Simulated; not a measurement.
# Na2O2C2N2, a composed functional: a self-consistent calculation at fixed positions

Program: an electronic-structure code (development build), plane waves with its own PAW datasets. The cell is disordered. It was generated, and needn't be a real material.

## Input

Lengths are in Å, energies in eV and positions fractional. Keys for the starting density, mixing and convergence are left out.

```yaml
crystal:
  lattice:
    - [5.475485, 0.453371, -0.498048]
    - [0.410569, 3.798426, -0.341113]
    - [0.960008, 0.852119, 5.324869]
  atoms:
    - { symbol: Na, position: [0.952642, 0.03441, 0.324007] }
    - { symbol: Na, position: [0.619674, 0.183735, 0.848835] }
    - { symbol: O, position: [0.123978, 0.515431, 0.030217] }
    - { symbol: O, position: [0.354544, 0.298208, 0.263122] }
    - { symbol: C, position: [0.966558, 0.574902, 0.717041] }
    - { symbol: C, position: [0.312851, 0.593399, 0.548442] }
    - { symbol: "N", position: [0.184476, 0.08867, 0.739639] }
    - { symbol: "N", position: [0.426971, 0.774284, 0.195362] }
kpoints:
  mp_grid: { grid: [4, 5, 4], shift: [0.0, 0.0, 0.5] }
magnetization:
  spin_polarized: false
scf:
  occupations: { method: fermi_dirac, width: 0.0551 }
  lower_state_search: "off"
hamiltonian:
  pseudopotentials: { kind: paw }
  xc:
    exchange: { pbe: { weight: 1.0, kappa: 1.192, mu: 0.2566 } }
    correlation: pbesol
basis:
  ecutwfc: 420
```

## Result

- Free energy: -5402.7410 eV per cell, -675.3426 eV per atom (its zero depends on the PAW datasets)
- Energy extrapolated to zero smearing: -5402.7091 eV per cell
- Valence electrons: 48
- k-points at the start of the run: 40
- Spin: not polarised

Electrons near each atom are the smooth valence density's integral over a sphere (radii in Å: Na 1.40, O 0.95, C 1.06, N 1.02). The spheres may overlap, only waves up to 11 Å⁻¹ are summed, and the values aren't ionic charges.

| Atom | Electrons |
|---|---|
| Na 1 | 8.21 |
| Na 2 | 8.21 |
| O 3 | 5.31 |
| O 4 | 5.34 |
| C 5 | 3.17 |
| C 6 | 3.10 |
| N 7 | 4.25 |
| N 8 | 4.25 |

Long-wave Fourier components of the smooth valence density, as its integral over the cell times exp(-iG·r), in electrons:

| h k l | d, Å | Re | Im |
|---|---|---|---|
| 0 0 1 | 5.438 | 3.40 | -2.57 |
| 1 0 0 | 5.391 | 2.11 | -8.82 |
| 1 0 1 | 4.000 | -7.94 | -0.27 |
| 0 1 0 | 3.753 | 2.76 | -7.72 |
| 1 0 -1 | 3.677 | 1.31 | 1.94 |
| 1 1 0 | 3.395 | 3.66 | 9.46 |
| 0 1 1 | 3.193 | -0.34 | -4.11 |
| 1 1 1 | 3.041 | -6.28 | 0.31 |
| 0 1 -1 | 2.994 | -6.39 | -0.59 |
| 1 -1 0 | 2.839 | -0.68 | 3.03 |
| 1 1 -1 | 2.742 | -3.68 | 7.92 |
| 0 0 2 | 2.719 | -11.4 | 6.07 |
| 2 0 0 | 2.696 | 5.12 | -0.58 |
| 1 -1 -1 | 2.525 | -17.0 | 9.16 |

This state isn't known to be the ground state.
